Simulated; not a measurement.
# Cs4Sn2As4, r2SCAN: a self-consistent calculation at fixed positions

Program: an electronic-structure code (development build), plane waves with its own PAW datasets. The cell is strained, with displaced atoms. It was generated, and needn't be a real material.

## Input

Lengths are in Å, energies in eV and positions fractional. Keys for the starting density, mixing and convergence are left out.

```yaml
crystal:
  lattice:
    - [0.000202, 0.000317, 7.099059]
    - [7.481478, -3.945771, 3.549566]
    - [7.482895, 3.94884, -3.54914]
  atoms:
    - { symbol: Cs, position: [0.327256, 0.012716, 0.692475] }
    - { symbol: Cs, position: [0.654629, 0.024391, 0.328203] }
    - { symbol: Cs, position: [0.161196, 0.690729, 0.025707] }
    - { symbol: Cs, position: [0.80444, 0.31235, 0.963066] }
    - { symbol: Sn, position: [0.241035, 0.50681, 0.503505] }
    - { symbol: Sn, position: [0.724618, 0.490895, 0.474875] }
    - { symbol: As, position: [0.319802, 0.757842, 0.401462] }
    - { symbol: As, position: [0.607347, 0.260565, 0.553817] }
    - { symbol: As, position: [0.196996, 0.420216, 0.767988] }
    - { symbol: As, position: [0.891269, 0.551321, 0.219935] }
kpoints:
  mp_grid: { grid: [4, 3, 3], shift: [0.0, 0.0, 0.0] }
magnetization:
  spin_polarized: false
scf:
  occupations: { method: fermi_dirac }
  lower_state_search: "off"
hamiltonian:
  pseudopotentials: { kind: paw }
  xc: r2scan
basis:
  ecutwfc: 500
```

## Result

- Free energy: -54283.6211 eV per cell, -5428.3621 eV per atom (its zero depends on the PAW datasets)
- Energy extrapolated to zero smearing: -54283.6182 eV per cell
- Valence electrons: 124
- k-points at the start of the run: 19
- Spin: not polarised

Electrons near each atom are the smooth valence density's integral over a sphere (radii in Å: Cs 1.40, Sn 1.40, As 1.40). The spheres may overlap, only waves up to 11 Å⁻¹ are summed, and the values aren't ionic charges.

| Atom | Electrons |
|---|---|
| Cs 1 | 6.68 |
| Cs 2 | 6.67 |
| Cs 3 | 6.69 |
| Cs 4 | 6.69 |
| Sn 5 | 12.51 |
| Sn 6 | 12.20 |
| As 7 | 14.13 |
| As 8 | 14.24 |
| As 9 | 14.03 |
| As 10 | 13.97 |

Long-wave Fourier components of the smooth valence density, as its integral over the cell times exp(-iG·r), in electrons:

| h k l | d, Å | Re | Im |
|---|---|---|---|
| 0 1 1 | 7.482 | 36.2 | 4.98 |
| 0 0 1 | 6.984 | -36.9 | -4.09 |
| 0 1 0 | 6.981 | -41.7 | -4.01 |
| 1 1 0 | 6.414 | 3.30 | 9.62 |
| 1 0 -1 | 6.414 | 5.67 | 8.02 |
| 1 0 0 | 5.279 | -3.49 | -7.69 |
| 1 1 -1 | 5.279 | -2.29 | -2.21 |
| 1 1 1 | 4.314 | -24.6 | -5.85 |
| 1 0 -2 | 4.314 | -22.9 | 10.1 |
| 1 -1 -1 | 4.313 | 18.0 | -9.57 |
| 1 2 0 | 4.313 | 22.0 | -1.12 |
| 0 1 2 | 4.218 | -21.0 | -1.74 |
| 0 2 1 | 4.216 | -26.0 | -3.09 |
| 1 2 1 | 4.082 | 8.76 | -3.78 |

This state isn't known to be the ground state.
